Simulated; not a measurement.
# TiS6, PBE: a self-consistent calculation at fixed positions

Program: an electronic-structure code (development build), plane waves with its own PAW datasets. The cell is a crystal's, with a point defect. It was generated, and needn't be a real material.

## Input

Lengths are in Å, energies in eV and positions fractional. Keys for the starting density, mixing and convergence are left out.

```yaml
crystal:
  lattice:
    - [4.793604, 0.061667, 0.060274]
    - [0.042112, 3.482026, -0.05393]
    - [-1.017819, -0.152852, 8.810634]
  atoms:
    - { symbol: Ti, position: [0.285404, 0.266441, 0.139672], spin: 1.0 }
    - { symbol: S, position: [0.455344, 0.22289, 0.677834] }
    - { symbol: S, position: [0.55435, 0.723603, 0.330784] }
    - { symbol: S, position: [0.726369, 0.241756, 0.031429] }
    - { symbol: S, position: [0.245819, 0.737503, 0.945084] }
    - { symbol: S, position: [0.895745, 0.252877, 0.677885] }
    - { symbol: S, position: [0.113011, 0.780767, 0.332605] }
kpoints:
  mp_grid: { grid: [4, 5, 2], shift: [0.0, 0.5, 0.5] }
magnetization:
  spin_polarized: true
scf:
  occupations: { method: fermi_dirac }
hamiltonian:
  pseudopotentials: { kind: paw }
  xc: pbe
total_charge: -2
basis:
  ecutwfc: 420
```

## Result

- Free energy: -7900.5660 eV per cell, -1128.6523 eV per atom (its zero depends on the PAW datasets)
- Energy extrapolated to zero smearing: -7900.4958 eV per cell
- Valence electrons: 50
- k-points at the start of the run: 20
- Spin: collinear, with every site's spin moment under 0.01 μB

Electrons near each atom are the smooth valence density's integral over a sphere (radii in Å: Ti 1.40, S 1.32). The spheres may overlap, only waves up to 11 Å⁻¹ are summed, and the values aren't ionic charges.

| Atom | Electrons |
|---|---|
| Ti 1 | 11.10 |
| S 2 | 5.31 |
| S 3 | 5.47 |
| S 4 | 5.30 |
| S 5 | 5.33 |
| S 6 | 5.30 |
| S 7 | 5.48 |

Long-wave Fourier components of the smooth valence density, as its integral over the cell times exp(-iG·r), in electrons:

| h k l | d, Å | Re | Im |
|---|---|---|---|
| 0 0 1 | 8.819 | 7.53 | -7.45 |
| 1 0 0 | 4.768 | -4.16 | -9.16 |
| 0 0 2 | 4.410 | -3.87 | -7.54 |
| 1 0 -1 | 4.385 | 5.86 | -7.25 |
| 1 0 1 | 4.027 | -7.85 | -3.56 |
| 0 1 0 | 3.480 | -0.38 | -8.06 |
| 1 0 -2 | 3.415 | 3.35 | -0.22 |
| 0 1 -1 | 3.273 | -3.55 | -6.20 |
| 0 1 1 | 3.203 | 1.74 | -4.43 |
| 1 0 2 | 3.085 | -2.29 | 3.37 |
| 0 0 3 | 2.940 | 6.77 | -3.55 |
| 1 1 0 | 2.840 | 0.01 | 2.35 |
| 1 -1 0 | 2.783 | 0.98 | -1.38 |
| 0 1 -2 | 2.775 | 15.9 | 0.96 |

This state isn't known to be the ground state.
